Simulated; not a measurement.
# P12Ni4, r2SCAN: a self-consistent calculation at fixed positions

Program: an electronic-structure code (development build), plane waves with its own PAW datasets. The cell matches entry 1526484 of the Crystallography Open Database, at 1.027 times its volume per atom.

## Input

Lengths are in Å, energies in eV and positions fractional. Keys for the starting density, mixing and convergence are left out.

```yaml
crystal:
  lattice:
    - [-3.94213894, 3.94213894, 3.94213894]
    - [3.94213894, -3.94213894, 3.94213894]
    - [3.94213894, 3.94213894, -3.94213894]
  atoms:
    - { symbol: P, position: [0.49765, 0.14234, 0.35531] }
    - { symbol: P, position: [0.78703, 0.14234, 0.64469] }
    - { symbol: P, position: [0.50235, 0.85766, 0.64469] }
    - { symbol: P, position: [0.21297, 0.85766, 0.35531] }
    - { symbol: P, position: [0.35531, 0.49765, 0.14234] }
    - { symbol: P, position: [0.64469, 0.78703, 0.14234] }
    - { symbol: P, position: [0.64469, 0.50235, 0.85766] }
    - { symbol: P, position: [0.35531, 0.21297, 0.85766] }
    - { symbol: P, position: [0.14234, 0.35531, 0.49765] }
    - { symbol: P, position: [0.14234, 0.64469, 0.78703] }
    - { symbol: P, position: [0.85766, 0.64469, 0.50235] }
    - { symbol: P, position: [0.85766, 0.35531, 0.21297] }
    - { symbol: Ni, position: [0.5, 0.5, 0.5] }
    - { symbol: Ni, position: [0.0, 0.0, 0.5] }
    - { symbol: Ni, position: [0.5, 0.0, 0.0] }
    - { symbol: Ni, position: [0.0, 0.5, 0.0] }
kpoints:
  mp_grid: { grid: [3, 3, 3], shift: [0.0, 0.0, 0.0] }
magnetization:
  spin_polarized: false
scf:
  occupations: { method: gaussian, width: 0.0135 }
  lower_state_search: "off"
hamiltonian:
  pseudopotentials: { kind: paw }
  xc: r2scan
basis:
  ecutwfc: 500
```

## Result

- Free energy: -32496.3739 eV per cell, -2031.0234 eV per atom (its zero depends on the PAW datasets)
- Energy extrapolated to zero smearing: -32496.3710 eV per cell
- Valence electrons: 132
- k-points at the start of the run: 4
- Spin: not polarised

Electrons near each atom are the smooth valence density's integral over a sphere (radii in Å: P 1.39, Ni 1.38). The spheres may overlap, only waves up to 11 Å⁻¹ are summed, and the values aren't ionic charges.

| Atom | Electrons |
|---|---|
| P 1 | 4.79 |
| P 2 | 4.79 |
| P 3 | 4.79 |
| P 4 | 4.79 |
| P 5 | 4.79 |
| P 6 | 4.79 |
| P 7 | 4.79 |
| P 8 | 4.79 |
| P 9 | 4.79 |
| P 10 | 4.79 |
| P 11 | 4.79 |
| P 12 | 4.79 |
| Ni 13 | 18.25 |
| Ni 14 | 18.25 |
| Ni 15 | 18.25 |
| Ni 16 | 18.25 |

Long-wave Fourier components of the smooth valence density, as its integral over the cell times exp(-iG·r), in electrons:

| h k l | d, Å | Re | Im |
|---|---|---|---|
| 0 0 1 | 5.575 | -5.50 | 0.00 |
| 0 1 0 | 5.575 | -5.50 | 0.00 |
| 0 1 -1 | 5.575 | -5.50 | 0.00 |
| 1 0 0 | 5.575 | -5.50 | 0.00 |
| 1 0 -1 | 5.575 | -5.50 | 0.00 |
| 1 -1 0 | 5.575 | -5.50 | 0.00 |
| 1 1 -1 | 3.942 | -54.9 | 0.00 |
| 1 -1 1 | 3.942 | -54.9 | 0.00 |
| 1 -1 -1 | 3.942 | -54.9 | 0.00 |
| 0 2 -1 | 3.219 | -3.28 | 0.00 |
| 1 1 0 | 3.219 | -3.28 | 0.00 |
| 1 1 -2 | 3.219 | -3.28 | 0.00 |
| 2 0 -1 | 3.219 | -3.28 | 0.00 |
| 2 -1 -1 | 3.219 | -3.28 | 0.00 |

This state isn't known to be the ground state.
